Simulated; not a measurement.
# Na2Cl2O2H2, a composed functional: a self-consistent calculation at fixed positions

Program: an electronic-structure code (development build), plane waves with its own PAW datasets. The cell is a known structure type with other elements put in, then strained and with its atoms displaced. It was generated, and needn't be a real material.

## Input

Lengths are in Å, energies in eV and positions fractional. Keys for the starting density, mixing and convergence are left out.

```yaml
crystal:
  lattice:
    - [1.815139, 3.140299, 0.084071]
    - [-1.821361, 3.143891, 0.02291]
    - [0.171618, 0.173314, 9.895925]
  atoms:
    - { symbol: Na, position: [0.338436, 0.310031, 0.996004] }
    - { symbol: Na, position: [0.656949, 0.685622, 0.500417] }
    - { symbol: Cl, position: [0.32337, 0.341974, 0.342325] }
    - { symbol: Cl, position: [0.660993, 0.649773, 0.832804] }
    - { symbol: O, position: [0.02375, 0.008757, 0.110723] }
    - { symbol: O, position: [0.978393, 0.020643, 0.594103] }
    - { symbol: H, position: [0.974367, 0.989119, 0.996556] }
    - { symbol: H, position: [0.987824, 0.999634, 0.513572] }
kpoints:
  mp_grid: { grid: [4, 4, 1], shift: [0, 0, 0] }
magnetization:
  spin_polarized: false
scf:
  occupations: { method: gaussian, width: 0.0776 }
hamiltonian:
  pseudopotentials: { kind: paw }
  xc:
    exchange: pbe
    correlation: pbe
    exx: { coeff: 0.485, omega: 0.21 }
basis:
  ecutwfc: 420
```

## Result

The hybrid ran on the mesh above. Its free energy and density were then corrected to a 6×6×2 mesh, by adding the change that a PBE run showed between the two meshes.

- Free energy: -6296.0770 eV per cell, -787.0096 eV per atom (its zero depends on the PAW datasets)
- Valence electrons: 46
- k-points at the start of the run: 10
- Spin: not polarised

Electrons near each atom are the smooth valence density's integral over a sphere (radii in Å: Na 1.40, Cl 1.28, O 0.95, H 0.66). The spheres may overlap, only waves up to 11 Å⁻¹ are summed, and the values aren't ionic charges.

| Atom | Electrons |
|---|---|
| Na 1 | 8.53 |
| Na 2 | 8.56 |
| Cl 3 | 6.07 |
| Cl 4 | 6.11 |
| O 5 | 5.50 |
| O 6 | 5.90 |
| H 7 | 0.72 |
| H 8 | 1.66 |

Long-wave Fourier components of the smooth valence density, as its integral over the cell times exp(-iG·r), in electrons:

| h k l | d, Å | Re | Im |
|---|---|---|---|
| 0 0 1 | 9.887 | -0.73 | 0.09 |
| 0 0 2 | 4.944 | 15.0 | -0.55 |
| 0 0 3 | 3.296 | -1.39 | 0.68 |
| 0 1 0 | 3.150 | 0.90 | -0.95 |
| 1 0 0 | 3.142 | -0.76 | -0.19 |
| 1 1 0 | 3.141 | -0.84 | -1.24 |
| 1 0 1 | 3.036 | -6.03 | -9.78 |
| 1 1 1 | 3.024 | 4.03 | 7.14 |
| 0 1 -1 | 3.012 | 4.28 | -8.49 |
| 0 1 1 | 2.991 | -4.66 | -9.52 |
| 1 1 -1 | 2.964 | -4.97 | 6.90 |
| 1 0 -1 | 2.955 | 5.43 | -8.24 |
| 1 0 2 | 2.710 | -1.95 | -10.7 |
| 1 1 2 | 2.693 | -3.96 | -10.2 |

This state isn't known to be the ground state.
